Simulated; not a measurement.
# Re2Sb2Si2, r2SCAN: a self-consistent calculation at fixed positions

Program: an electronic-structure code (development build), plane waves with its own PAW datasets. The cell is a known structure type with other elements put in, then strained and with its atoms displaced. It was generated, and needn't be a real material.

## Input

Lengths are in Å, energies in eV and positions fractional. Keys for the starting density, mixing and convergence are left out.

```yaml
crystal:
  lattice:
    - [3.305054, -0.066547, -0.011527]
    - [-0.066547, 3.430395, 0.017283]
    - [-0.029064, 0.043577, 8.583061]
  atoms:
    - { symbol: Re, position: [0.752568, 0.670746, 0.728989] }
    - { symbol: Re, position: [0.297238, 0.255741, 0.280451] }
    - { symbol: Sb, position: [0.230541, 0.314297, 0.910034] }
    - { symbol: Sb, position: [0.742759, 0.714406, 0.078388] }
    - { symbol: Si, position: [0.709497, 0.766589, 0.43189] }
    - { symbol: Si, position: [0.192525, 0.24947, 0.551154] }
kpoints:
  mp_grid: { grid: [5, 5, 2], shift: [0.0, 0.5, 0.5] }
magnetization:
  spin_polarized: false
scf:
  occupations: { method: gaussian, width: 0.0377 }
  lower_state_search: "off"
hamiltonian:
  pseudopotentials: { kind: paw }
  xc: r2scan
basis:
  ecutwfc: 500
```

## Result

- Free energy: -36032.8741 eV per cell, -6005.4790 eV per atom (its zero depends on the PAW datasets)
- Energy extrapolated to zero smearing: -36032.8728 eV per cell
- Valence electrons: 68
- k-points at the start of the run: 25
- Spin: not polarised

Electrons near each atom are the smooth valence density's integral over a sphere (radii in Å: Re 1.40, Sb 1.40, Si 1.40). The spheres may overlap, only waves up to 11 Å⁻¹ are summed, and the values aren't ionic charges.

| Atom | Electrons |
|---|---|
| Re 1 | 13.78 |
| Re 2 | 13.79 |
| Sb 3 | 13.67 |
| Sb 4 | 13.54 |
| Si 5 | 3.71 |
| Si 6 | 3.72 |

Long-wave Fourier components of the smooth valence density, as its integral over the cell times exp(-iG·r), in electrons:

| h k l | d, Å | Re | Im |
|---|---|---|---|
| 0 0 1 | 8.583 | 13.0 | 0.67 |
| 0 0 2 | 4.291 | -6.76 | 2.43 |
| 0 1 0 | 3.428 | -10.8 | -0.64 |
| 1 0 0 | 3.303 | -1.67 | 0.51 |
| 0 1 1 | 3.195 | -10.9 | -3.44 |
| 0 1 -1 | 3.173 | 2.11 | 6.44 |
| 1 0 -1 | 3.090 | 7.48 | -2.86 |
| 1 0 1 | 3.076 | -5.55 | 4.49 |
| 0 0 3 | 2.861 | 6.41 | -0.88 |
| 0 1 2 | 2.692 | 18.2 | 1.16 |
| 0 1 -2 | 2.666 | -15.3 | 2.12 |
| 1 0 -2 | 2.626 | -15.2 | 0.29 |
| 1 0 2 | 2.609 | 19.3 | 0.42 |
| 1 -1 0 | 2.427 | 25.9 | -2.12 |

This state isn't known to be the ground state.
